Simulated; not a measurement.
# P2Cs2Hf2, PBE: a self-consistent calculation at fixed positions

Program: an electronic-structure code (development build), plane waves with its own PAW datasets. The cell is a known structure type with other elements put in, at an estimated volume. It was generated, and needn't be a real material.

## Input

Lengths are in Å, energies in eV and positions fractional. Keys for the starting density, mixing and convergence are left out.

```yaml
crystal:
  lattice:
    - [4.423427, 0.0, 0.0]
    - [0.0, 4.423427, 0.0]
    - [0.0, 0.0, 9.029785]
  atoms:
    - { symbol: P, position: [0.0, 0.5, 0.15] }
    - { symbol: P, position: [0.5, 0.0, 0.85] }
    - { symbol: Cs, position: [0.0, 0.5, 0.655] }
    - { symbol: Cs, position: [0.5, 0.0, 0.345] }
    - { symbol: Hf, position: [0.0, 0.0, 0.0] }
    - { symbol: Hf, position: [0.5, 0.5, 0.0] }
kpoints:
  mp_grid: { grid: [4, 4, 2], shift: [0.5, 0.5, 0.0] }
magnetization:
  spin_polarized: false
scf:
  occupations: { method: fermi_dirac }
  lower_state_search: "off"
hamiltonian:
  pseudopotentials: { kind: paw }
  xc: pbe
basis:
  ecutwfc: 420
```

## Result

- Free energy: -44298.6904 eV per cell, -7383.1151 eV per atom (its zero depends on the PAW datasets)
- Energy extrapolated to zero smearing: -44298.6129 eV per cell
- Valence electrons: 80
- k-points at the start of the run: 6
- Spin: not polarised

Electrons near each atom are the smooth valence density's integral over a sphere (radii in Å: P 1.39, Cs 1.40, Hf 1.40). The spheres may overlap, only waves up to 11 Å⁻¹ are summed, and the values aren't ionic charges.

| Atom | Electrons |
|---|---|
| P 1 | 4.76 |
| P 2 | 4.76 |
| Cs 3 | 6.71 |
| Cs 4 | 6.71 |
| Hf 5 | 24.15 |
| Hf 6 | 24.15 |

Long-wave Fourier components of the smooth valence density, as its integral over the cell times exp(-iG·r), in electrons:

| h k l | d, Å | Re | Im |
|---|---|---|---|
| 0 0 1 | 9.030 | 46.0 | 0.00 |
| 0 0 2 | 4.515 | 36.6 | 0.00 |
| 0 1 1 | 3.972 | 0.00 | -2.90 |
| 0 1 -1 | 3.972 | 0.00 | 2.90 |
| 1 0 1 | 3.972 | 0.00 | 2.90 |
| 1 0 -1 | 3.972 | 0.00 | -2.90 |
| 0 1 2 | 3.160 | 0.00 | 9.95 |
| 0 1 -2 | 3.160 | 0.00 | -9.95 |
| 1 0 2 | 3.160 | 0.00 | -9.95 |
| 1 0 -2 | 3.160 | 0.00 | 9.95 |
| 1 1 0 | 3.128 | 25.0 | 0.00 |
| 1 -1 0 | 3.128 | 25.0 | 0.00 |
| 0 0 3 | 3.010 | 37.4 | 0.00 |
| 1 1 1 | 2.955 | 35.6 | 0.00 |

This state isn't known to be the ground state.
